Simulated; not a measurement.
# Be, PBE: a self-consistent calculation at fixed positions

Program: an electronic-structure code (development build), plane waves with its own PAW datasets. The cell is a known structure type with other elements put in, at an estimated volume. It was generated, and needn't be a real material.

## Input

Lengths are in Å, energies in eV and positions fractional. Keys for the starting density, mixing and convergence are left out.

```yaml
crystal:
  lattice:
    - [0.0, 1.58887, 1.58887]
    - [1.58887, 0.0, 1.58887]
    - [1.58887, 1.58887, 0.0]
  atoms:
    - { symbol: Be, position: [0.0, 0.0, 0.0] }
kpoints:
  mp_grid: { grid: [9, 9, 9], shift: [0.0, 0.0, 0.0] }
magnetization:
  spin_polarized: false
scf:
  occupations: { method: fermi_dirac, width: 0.0258 }
  lower_state_search: "off"
hamiltonian:
  pseudopotentials: { kind: paw }
  xc: pbe
basis:
  ecutwfc: 420
```

## Result

- Free energy: -92.6920 eV per cell, -92.6920 eV per atom (its zero depends on the PAW datasets)
- Energy extrapolated to zero smearing: -92.6920 eV per cell
- Valence electrons: 2
- k-points at the start of the run: 35
- Spin: not polarised

Electrons near each atom are the smooth valence density's integral over a sphere (radii in Å: Be 1.31). The spheres may overlap, only waves up to 11 Å⁻¹ are summed, and the values aren't ionic charges.

| Atom | Electrons |
|---|---|
| Be 1 | 2.36 |

Long-wave Fourier components of the smooth valence density, as its integral over the cell times exp(-iG·r), in electrons:

| h k l | d, Å | Re | Im |
|---|---|---|---|
| 0 1 1 | 1.589 | -0.06 | 0.00 |
| 1 0 1 | 1.589 | -0.06 | 0.00 |
| 1 1 0 | 1.589 | -0.06 | 0.00 |
| 1 2 1 | 1.123 | -0.03 | 0.00 |
| 2 1 1 | 1.123 | -0.03 | 0.00 |
| 0 1 -1 | 1.123 | -0.03 | 0.00 |
| 1 0 -1 | 1.123 | -0.03 | 0.00 |
| 1 1 2 | 1.123 | -0.03 | 0.00 |
| 1 -1 0 | 1.123 | -0.03 | 0.00 |

This state isn't known to be the ground state.
